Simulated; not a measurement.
# Cu2Si2Sr, PBE0: a self-consistent calculation at fixed positions

Program: an electronic-structure code (development build), plane waves with its own PAW datasets. The cell matches entry 7222656 of the Crystallography Open Database, at 1.012 times its volume per atom.

## Input

Lengths are in Å, energies in eV and positions fractional. Keys for the starting density, mixing and convergence are left out.

```yaml
crystal:
  lattice:
    - [0.0, 4.216429, 0.0]
    - [4.216429, 0.0, 0.0]
    - [2.108215, 2.108215, -5.019558]
  atoms:
    - { symbol: Cu, position: [0.75, 0.25, 0.5] }
    - { symbol: Cu, position: [0.25, 0.75, 0.5] }
    - { symbol: Si, position: [0.379, 0.379, 0.242] }
    - { symbol: Si, position: [0.621, 0.621, 0.758] }
    - { symbol: Sr, position: [0.0, 0.0, 0.0] }
kpoints:
  mp_grid: { grid: [3, 3, 2], shift: [0, 0, 0] }
magnetization:
  spin_polarized: false
scf:
  occupations: { method: gaussian, width: 0.0174 }
hamiltonian:
  pseudopotentials: { kind: paw }
  xc: pbe0
basis:
  ecutwfc: 420
```

## Result

The hybrid ran on the mesh above. Its free energy and density were then corrected to a 5×5×4 mesh, by adding the change that a PBE run showed between the two meshes.

- Free energy: -18069.7557 eV per cell, -3613.9511 eV per atom (its zero depends on the PAW datasets)
- Valence electrons: 56
- k-points at the start of the run: 8
- Spin: not polarised

Electrons near each atom are the smooth valence density's integral over a sphere (radii in Å: Cu 1.40, Si 1.40, Sr 1.40). The spheres may overlap, only waves up to 11 Å⁻¹ are summed, and the values aren't ionic charges.

| Atom | Electrons |
|---|---|
| Cu 1 | 18.66 |
| Cu 2 | 18.66 |
| Si 3 | 3.47 |
| Si 4 | 3.47 |
| Sr 5 | 8.12 |

Long-wave Fourier components of the smooth valence density, as its integral over the cell times exp(-iG·r), in electrons:

| h k l | d, Å | Re | Im |
|---|---|---|---|
| 0 0 1 | 5.020 | -26.8 | 0.00 |
| 0 1 0 | 3.888 | 3.29 | 0.00 |
| 1 0 0 | 3.888 | 3.29 | 0.00 |
| 0 1 1 | 3.888 | 3.28 | 0.00 |
| 1 0 1 | 3.888 | 3.28 | 0.00 |
| 1 1 1 | 2.982 | -22.5 | 0.00 |
| 1 -1 0 | 2.982 | -22.5 | 0.00 |
| 0 1 2 | 2.621 | 4.67 | 0.00 |
| 0 1 -1 | 2.621 | 4.67 | 0.00 |
| 1 0 2 | 2.621 | 4.67 | 0.00 |
| 1 0 -1 | 2.621 | 4.67 | 0.00 |
| 1 1 0 | 2.563 | 30.8 | 0.00 |
| 1 1 2 | 2.563 | 30.7 | 0.00 |
| 1 -1 1 | 2.563 | 30.8 | 0.00 |

This state isn't known to be the ground state.
